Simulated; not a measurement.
# In4Li2Ru2, PBE with spin-orbit coupling: a self-consistent calculation at fixed positions

Program: an electronic-structure code (development build), plane waves with its own PAW datasets. The cell is strained, with displaced atoms. It was generated, and needn't be a real material.

## Input

Lengths are in Å, energies in eV and positions fractional. Keys for the starting density, mixing and convergence are left out.

```yaml
crystal:
  lattice:
    - [-3.310594, 6.631565, 3.416426]
    - [3.197232, 0.030543, 3.241978]
    - [3.217102, 3.2637, 0.010673]
  atoms:
    - { symbol: In, position: [0.144174, 0.379713, 0.226691] }
    - { symbol: In, position: [0.61823, 0.877956, 0.267175] }
    - { symbol: In, position: [0.375592, 0.085158, 0.748877] }
    - { symbol: In, position: [0.877941, 0.6204, 0.73477] }
    - { symbol: Li, position: [0.973784, 0.977676, 0.019893] }
    - { symbol: Li, position: [0.510819, 0.521535, 0.972526] }
    - { symbol: Ru, position: [0.241053, 0.75184, 0.501365], spin: 2, spin_axis: [0.702, 0.71217, 0.00233] }
    - { symbol: Ru, position: [0.743486, 0.247393, 0.537441], spin: 2, spin_axis: [0.702, 0.71217, 0.00233] }
kpoints:
  mp_grid: { grid: [3, 5, 5], shift: [0.0, 0.5, 0.5] }
magnetization:
  noncollinear: true
  spin_orbit: true
scf:
  occupations: { method: fermi_dirac }
hamiltonian:
  pseudopotentials: { kind: paw_fr }
  xc: pbe
basis:
  ecutwfc: 420
```

## Result

- Free energy: -34569.7135 eV per cell, -4321.2142 eV per atom (its zero depends on the PAW datasets)
- Energy extrapolated to zero smearing: -34569.6416 eV per cell
- Valence electrons: 90
- k-points at the start of the run: 75
- Spin: spinor wavefunctions, with every site's spin moment under 0.01 μB

Electrons near each atom are the smooth valence density's integral over a sphere (radii in Å: In 1.40, Li 1.40, Ru 1.40). The spheres may overlap, only waves up to 11 Å⁻¹ are summed, and the values aren't ionic charges.

| Atom | Electrons |
|---|---|
| In 1 | 11.58 |
| In 2 | 11.59 |
| In 3 | 11.58 |
| In 4 | 11.59 |
| Li 5 | 2.85 |
| Li 6 | 2.92 |
| Ru 7 | 15.15 |
| Ru 8 | 15.10 |

Long-wave Fourier components of the smooth valence density, as its integral over the cell times exp(-iG·r), in electrons:

| h k l | d, Å | Re | Im |
|---|---|---|---|
| 1 0 0 | 7.704 | -1.09 | -0.78 |
| 1 0 1 | 3.917 | -2.74 | -1.03 |
| 0 1 0 | 3.897 | 1.50 | 2.31 |
| 0 1 1 | 3.885 | -0.25 | -1.22 |
| 2 0 0 | 3.852 | -20.2 | -1.61 |
| 1 1 1 | 3.764 | -14.8 | 2.30 |
| 0 0 1 | 3.748 | -19.2 | 3.04 |
| 1 -1 0 | 3.718 | -21.1 | -0.64 |
| 2 0 1 | 3.281 | -7.84 | 0.44 |
| 1 1 0 | 3.279 | -7.49 | 0.21 |
| 1 -1 -1 | 3.235 | -7.30 | 7.36 |
| 2 1 1 | 3.034 | -2.64 | -0.60 |
| 1 0 -1 | 3.004 | 3.53 | -1.51 |
| 2 -1 0 | 2.981 | 2.15 | -0.60 |

This state isn't known to be the ground state.
